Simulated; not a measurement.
# CrF6K2Na, PBE: a self-consistent calculation at fixed positions

Program: an electronic-structure code (development build), plane waves with its own PAW datasets. The cell matches entry 1518171 of the Crystallography Open Database, at 0.992 times its volume per atom.

## Input

Lengths are in Å, energies in eV and positions fractional. Keys for the starting density, mixing and convergence are left out.

```yaml
crystal:
  lattice:
    - [0.0, 4.12637464, 4.12637464]
    - [4.12637464, 0.0, 4.12637464]
    - [4.12637464, 4.12637464, 0.0]
  atoms:
    - { symbol: Cr, position: [0.0, 0.0, 0.0], spin: 3.0 }
    - { symbol: F, position: [0.7707, 0.2293, 0.2293] }
    - { symbol: F, position: [0.2293, 0.7707, 0.2293] }
    - { symbol: F, position: [0.2293, 0.7707, 0.7707] }
    - { symbol: F, position: [0.7707, 0.2293, 0.7707] }
    - { symbol: F, position: [0.2293, 0.2293, 0.7707] }
    - { symbol: F, position: [0.7707, 0.7707, 0.2293] }
    - { symbol: K, position: [0.25, 0.25, 0.25] }
    - { symbol: K, position: [0.75, 0.75, 0.75] }
    - { symbol: Na, position: [0.5, 0.5, 0.5] }
kpoints:
  mp_grid: { grid: [4, 4, 4], shift: [0.0, 0.0, 0.0] }
magnetization:
  spin_polarized: true
scf:
  occupations: { method: fermi_dirac }
hamiltonian:
  pseudopotentials: { kind: paw }
  xc: pbe
basis:
  ecutwfc: 420
```

## Result

- Free energy: -12801.5483 eV per cell, -1280.1548 eV per atom (its zero depends on the PAW datasets)
- Energy extrapolated to zero smearing: -12801.5483 eV per cell
- Valence electrons: 83
- k-points at the start of the run: 8
- Spin: collinear
- Total spin moment of the cell: about 3.0 μB

Electrons near each atom are the smooth valence density's integral over a sphere (radii in Å: Cr 1.40, F 0.96, K 1.40, Na 1.40). The spheres may overlap, only waves up to 11 Å⁻¹ are summed, and the values aren't ionic charges. The spin moments are the program's own, from other spheres that don't overlap.

| Atom | Electrons | Spin moment, μB |
|---|---|---|
| Cr 1 | 14.58 | 2.32 |
| F 2 | 6.74 | 0.02 |
| F 3 | 6.74 | 0.02 |
| F 4 | 6.74 | 0.02 |
| F 5 | 6.74 | 0.02 |
| F 6 | 6.74 | 0.02 |
| F 7 | 6.74 | 0.02 |
| K 8 | 7.82 | 0.00 |
| K 9 | 7.82 | 0.00 |
| Na 10 | 8.53 | 0.00 |

Long-wave Fourier components of the smooth valence density, as its integral over the cell times exp(-iG·r), in electrons:

| h k l | d, Å | Re | Im |
|---|---|---|---|
| 0 0 1 | 4.765 | 8.75 | 0.00 |
| 0 1 0 | 4.765 | 8.75 | 0.00 |
| 1 0 0 | 4.765 | 8.75 | 0.00 |
| 1 1 1 | 4.765 | 8.75 | 0.00 |
| 0 1 1 | 4.126 | 18.5 | 0.00 |
| 1 0 1 | 4.126 | 18.5 | 0.00 |
| 1 1 0 | 4.126 | 18.5 | 0.00 |
| 0 1 -1 | 2.918 | 15.4 | 0.00 |
| 1 0 -1 | 2.918 | 15.4 | 0.00 |
| 1 1 2 | 2.918 | 15.4 | 0.00 |
| 1 2 1 | 2.918 | 15.4 | 0.00 |
| 1 -1 0 | 2.918 | 15.4 | 0.00 |
| 2 1 1 | 2.918 | 15.4 | 0.00 |
| 0 1 2 | 2.488 | 0.81 | 0.00 |

This state isn't known to be the ground state.
